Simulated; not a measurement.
# Ag4Hg2S4, PBE: a self-consistent calculation at fixed positions

Program: an electronic-structure code (development build), plane waves with its own PAW datasets. The cell is strained, with displaced atoms. It was generated, and needn't be a real material.

## Input

Lengths are in Å, energies in eV and positions fractional. Keys for the starting density, mixing and convergence are left out.

```yaml
crystal:
  lattice:
    - [4.089336, -0.014511, 0.02803]
    - [-0.028756, 8.020162, 0.106907]
    - [-1.917635, 0.090957, 6.347425]
  atoms:
    - { symbol: Ag, position: [0.586952, 0.175233, 0.393352] }
    - { symbol: Ag, position: [0.35471, 0.624096, 0.07546] }
    - { symbol: Ag, position: [0.373716, 0.849753, 0.614677] }
    - { symbol: Ag, position: [0.613671, 0.347121, 0.909378] }
    - { symbol: Hg, position: [0.017256, 0.033182, 0.98215] }
    - { symbol: Hg, position: [0.998114, 0.523046, 0.475325] }
    - { symbol: S, position: [0.190691, 0.378894, 0.269497] }
    - { symbol: S, position: [0.881482, 0.879974, 0.299012] }
    - { symbol: S, position: [0.724922, 0.617609, 0.746968] }
    - { symbol: S, position: [0.221617, 0.135158, 0.720292] }
kpoints:
  mp_grid: { grid: [5, 3, 3], shift: [0.0, 0.5, 0.5] }
magnetization:
  spin_polarized: false
scf:
  occupations: { method: fermi_dirac }
  lower_state_search: "off"
hamiltonian:
  pseudopotentials: { kind: paw }
  xc: pbe
basis:
  ecutwfc: 420
```

## Result

- Free energy: -61596.3166 eV per cell, -6159.6317 eV per atom (its zero depends on the PAW datasets)
- Energy extrapolated to zero smearing: -61596.3156 eV per cell
- Valence electrons: 140
- k-points at the start of the run: 23
- Spin: not polarised

Electrons near each atom are the smooth valence density's integral over a sphere (radii in Å: Ag 1.40, Hg 1.40, S 1.32). The spheres may overlap, only waves up to 11 Å⁻¹ are summed, and the values aren't ionic charges.

| Atom | Electrons |
|---|---|
| Ag 1 | 18.03 |
| Ag 2 | 17.90 |
| Ag 3 | 18.13 |
| Ag 4 | 18.05 |
| Hg 5 | 18.64 |
| Hg 6 | 18.80 |
| S 7 | 5.70 |
| S 8 | 5.19 |
| S 9 | 5.37 |
| S 10 | 5.43 |

Long-wave Fourier components of the smooth valence density, as its integral over the cell times exp(-iG·r), in electrons:

| h k l | d, Å | Re | Im |
|---|---|---|---|
| 0 1 0 | 8.018 | -4.95 | -5.09 |
| 0 0 1 | 6.359 | 0.32 | 1.49 |
| 0 1 1 | 5.048 | -4.03 | 0.63 |
| 0 1 -1 | 4.919 | 4.60 | -11.2 |
| 0 2 0 | 4.009 | 10.1 | -9.09 |
| 1 0 0 | 3.923 | -9.26 | -7.21 |
| 1 0 -1 | 3.861 | -1.08 | 3.50 |
| 1 1 0 | 3.525 | 23.6 | 2.25 |
| 1 -1 0 | 3.522 | -18.8 | -6.79 |
| 1 -1 -1 | 3.500 | 28.5 | 5.41 |
| 1 1 -1 | 3.458 | 21.2 | -7.09 |
| 0 2 1 | 3.433 | -11.0 | -6.38 |
| 0 2 -1 | 3.351 | 21.4 | -3.34 |
| 0 0 2 | 3.179 | 32.2 | 9.13 |

This state isn't known to be the ground state.
